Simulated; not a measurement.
# Na3SeBr, Hartree-Fock: a self-consistent calculation at fixed positions

Program: an electronic-structure code (development build), plane waves with its own PAW datasets. The cell is a known structure type with other elements put in, at an estimated volume. It was generated, and needn't be a real material.

## Input

Lengths are in Å, energies in eV and positions fractional. Keys for the starting density, mixing and convergence are left out.

```yaml
crystal:
  lattice:
    - [4.810849, 0.0, 0.0]
    - [0.0, 4.810849, 0.0]
    - [0.0, 0.0, 4.810849]
  atoms:
    - { symbol: Na, position: [0.5, 0.0, 0.5] }
    - { symbol: Na, position: [0.0, 0.5, 0.5] }
    - { symbol: Na, position: [0.5, 0.5, 0.0] }
    - { symbol: Se, position: [0.5, 0.5, 0.5] }
    - { symbol: Br, position: [0.0, 0.0, 0.0] }
kpoints:
  mp_grid: { grid: [2, 2, 2], shift: [0, 0, 0] }
magnetization:
  spin_polarized: false
scf:
  occupations: { method: fermi_dirac }
hamiltonian:
  pseudopotentials: { kind: paw }
  xc: hf
basis:
  ecutwfc: 420
```

## Result

The hybrid ran on the mesh above. Its free energy and density were then corrected to a 4×4×4 mesh, by adding the change that a PBE run showed between the two meshes.

- Free energy: -12609.8292 eV per cell, -2521.9658 eV per atom (its zero depends on the PAW datasets)
- Valence electrons: 50
- k-points at the start of the run: 4
- Spin: not polarised

Electrons near each atom are the smooth valence density's integral over a sphere (radii in Å: Na 1.40, Se 1.40, Br 1.40). The spheres may overlap, only waves up to 11 Å⁻¹ are summed, and the values aren't ionic charges.

| Atom | Electrons |
|---|---|
| Na 1 | 8.57 |
| Na 2 | 8.57 |
| Na 3 | 8.57 |
| Se 4 | 15.49 |
| Br 5 | 6.14 |

Long-wave Fourier components of the smooth valence density, as its integral over the cell times exp(-iG·r), in electrons:

| h k l | d, Å | Re | Im |
|---|---|---|---|
| 0 0 1 | 4.811 | -16.5 | 0.00 |
| 0 1 0 | 4.811 | -16.5 | 0.00 |
| 1 0 0 | 4.811 | -16.5 | 0.00 |
| 0 1 1 | 3.402 | 8.62 | 0.00 |
| 0 1 -1 | 3.402 | 8.62 | 0.00 |
| 1 0 1 | 3.402 | 8.62 | 0.00 |
| 1 0 -1 | 3.402 | 8.62 | 0.00 |
| 1 1 0 | 3.402 | 8.62 | 0.00 |
| 1 -1 0 | 3.402 | 8.62 | 0.00 |
| 1 1 1 | 2.777 | 11.5 | 0.00 |
| 1 1 -1 | 2.777 | 11.5 | 0.00 |
| 1 -1 1 | 2.777 | 11.5 | 0.00 |
| 1 -1 -1 | 2.777 | 11.5 | 0.00 |
| 0 0 2 | 2.405 | 28.9 | 0.00 |

This state isn't known to be the ground state.
